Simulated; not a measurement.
# MgRb, PBE: a self-consistent calculation at fixed positions

Program: an electronic-structure code (development build), plane waves with its own PAW datasets. The system is an isolated atom, molecule or cluster in a periodic box.

## Input

Lengths are in Å, energies in eV and positions fractional. Keys for the starting density, mixing and convergence are left out.

```yaml
crystal:
  lattice:
    - [13.952926, 0.0, 0.0]
    - [0.0, 10.704689, 0.0]
    - [0.0, 0.0, 12.116499]
  atoms:
    - { symbol: Mg, position: [0.614658311, 0.490232724, 0.446212854], spin: 0.5 }
    - { symbol: Rb, position: [0.385341689, 0.509767276, 0.553787146], spin: 0.5 }
kpoints:
  mp_grid: { grid: [1, 1, 1], shift: [0.0, 0.0, 0.0] }
magnetization:
  spin_polarized: true
scf:
  occupations: { method: fermi_dirac }
hamiltonian:
  pseudopotentials: { kind: paw }
  xc: pbe
basis:
  ecutwfc: 420
```

## Result

- Free energy: -5188.9772 eV per cell, -2594.4886 eV per atom (its zero depends on the PAW datasets)
- Energy extrapolated to zero smearing: -5188.9310 eV per cell
- Valence electrons: 19
- k-points at the start of the run: 1
- Spin: collinear
- Total spin moment of the cell: about 0.7 μB

Electrons near each atom are the smooth valence density's integral over a sphere (radii in Å: Mg 1.40, Rb 1.40). The spheres may overlap, only waves up to 11 Å⁻¹ are summed, and the values aren't ionic charges. The spin moments are the program's own, from other spheres that don't overlap.

| Atom | Electrons | Spin moment, μB |
|---|---|---|
| Mg 1 | 8.73 | 0.07 |
| Rb 2 | 7.43 | 0.05 |

Long-wave Fourier components of the smooth valence density, as its integral over the cell times exp(-iG·r), in electrons:

| h k l | d, Å | Re | Im |
|---|---|---|---|
| 1 0 0 | 13.953 | -13.7 | 0.90 |
| 0 0 1 | 12.117 | -17.0 | -0.48 |
| 0 1 0 | 10.705 | -17.8 | -0.09 |
| 1 0 1 | 9.149 | 16.2 | -0.59 |
| 1 0 -1 | 9.149 | 8.53 | -1.35 |
| 1 1 0 | 8.493 | 13.6 | -1.00 |
| 1 -1 0 | 8.493 | 12.2 | -1.14 |
| 0 1 1 | 8.022 | 15.7 | 0.65 |
| 0 1 -1 | 8.022 | 16.4 | -0.46 |
| 2 0 0 | 6.976 | 2.15 | -1.69 |
| 1 1 1 | 6.955 | -15.7 | 0.56 |
| 1 1 -1 | 6.955 | -8.97 | 1.47 |
| 1 -1 1 | 6.955 | -15.0 | 0.76 |
| 1 -1 -1 | 6.955 | -7.20 | 1.58 |

This state isn't known to be the ground state.
